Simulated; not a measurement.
# B4BaAs2, PBE: a self-consistent calculation at fixed positions

Program: an electronic-structure code (development build), plane waves with its own PAW datasets. The cell is a slab in vacuum. It was generated, and needn't be a real material.

## Input

Lengths are in Å, energies in eV and positions fractional. Keys for the starting density, mixing and convergence are left out.

```yaml
crystal:
  lattice:
    - [4.015894, 0.0, 0.0]
    - [2.032693, 3.371538, 0.0]
    - [0.0, 0.0, 20.64734]
  atoms:
    - { symbol: B, position: [0.017245, 0.920036, 0.21184] }
    - { symbol: B, position: [0.644201, 0.592165, 0.269681] }
    - { symbol: B, position: [0.376633, 0.226091, 0.180579] }
    - { symbol: B, position: [0.320228, 0.289322, 0.295773] }
    - { symbol: Ba, position: [0.954738, 0.934155, 0.062887] }
    - { symbol: As, position: [0.002162, 0.865016, 0.325603] }
    - { symbol: As, position: [0.612092, 0.635242, 0.152586] }
kpoints:
  mp_grid: { grid: [5, 5, 1], shift: [0.0, 0.0, 0.0] }
magnetization:
  spin_polarized: false
scf:
  occupations: { method: fermi_dirac }
  lower_state_search: "off"
hamiltonian:
  pseudopotentials: { kind: paw }
  xc: pbe
basis:
  ecutwfc: 420
```

## Result

- Free energy: -16275.9478 eV per cell, -2325.1354 eV per atom (its zero depends on the PAW datasets)
- Energy extrapolated to zero smearing: -16275.8953 eV per cell
- Valence electrons: 52
- k-points at the start of the run: 13
- Spin: not polarised

Electrons near each atom are the smooth valence density's integral over a sphere (radii in Å: B 1.15, Ba 1.40, As 1.40). The spheres may overlap, only waves up to 11 Å⁻¹ are summed, and the values aren't ionic charges.

| Atom | Electrons |
|---|---|
| B 1 | 2.37 |
| B 2 | 2.33 |
| B 3 | 2.52 |
| B 4 | 2.50 |
| Ba 5 | 7.50 |
| As 6 | 14.06 |
| As 7 | 14.35 |

Long-wave Fourier components of the smooth valence density, as its integral over the cell times exp(-iG·r), in electrons:

| h k l | d, Å | Re | Im |
|---|---|---|---|
| 0 0 1 | 20.647 | 11.4 | -40.4 |
| 0 0 2 | 10.324 | -16.3 | -9.48 |
| 0 0 3 | 6.882 | 1.87 | -2.32 |
| 0 0 4 | 5.162 | -10.4 | -9.67 |
| 0 0 5 | 4.130 | -9.24 | 14.0 |
| 1 1 0 | 3.462 | 9.82 | 0.94 |
| 0 0 6 | 3.441 | 16.9 | 6.00 |
| 1 0 0 | 3.439 | 5.36 | 6.59 |
| 1 1 1 | 3.414 | 0.08 | -14.0 |
| 1 1 -1 | 3.414 | -0.33 | 0.10 |
| 1 0 1 | 3.393 | -1.06 | 1.67 |
| 1 0 -1 | 3.393 | -10.5 | 8.20 |
| 0 1 0 | 3.372 | 3.67 | 16.2 |
| 0 1 1 | 3.328 | 9.76 | 0.52 |

This state isn't known to be the ground state.
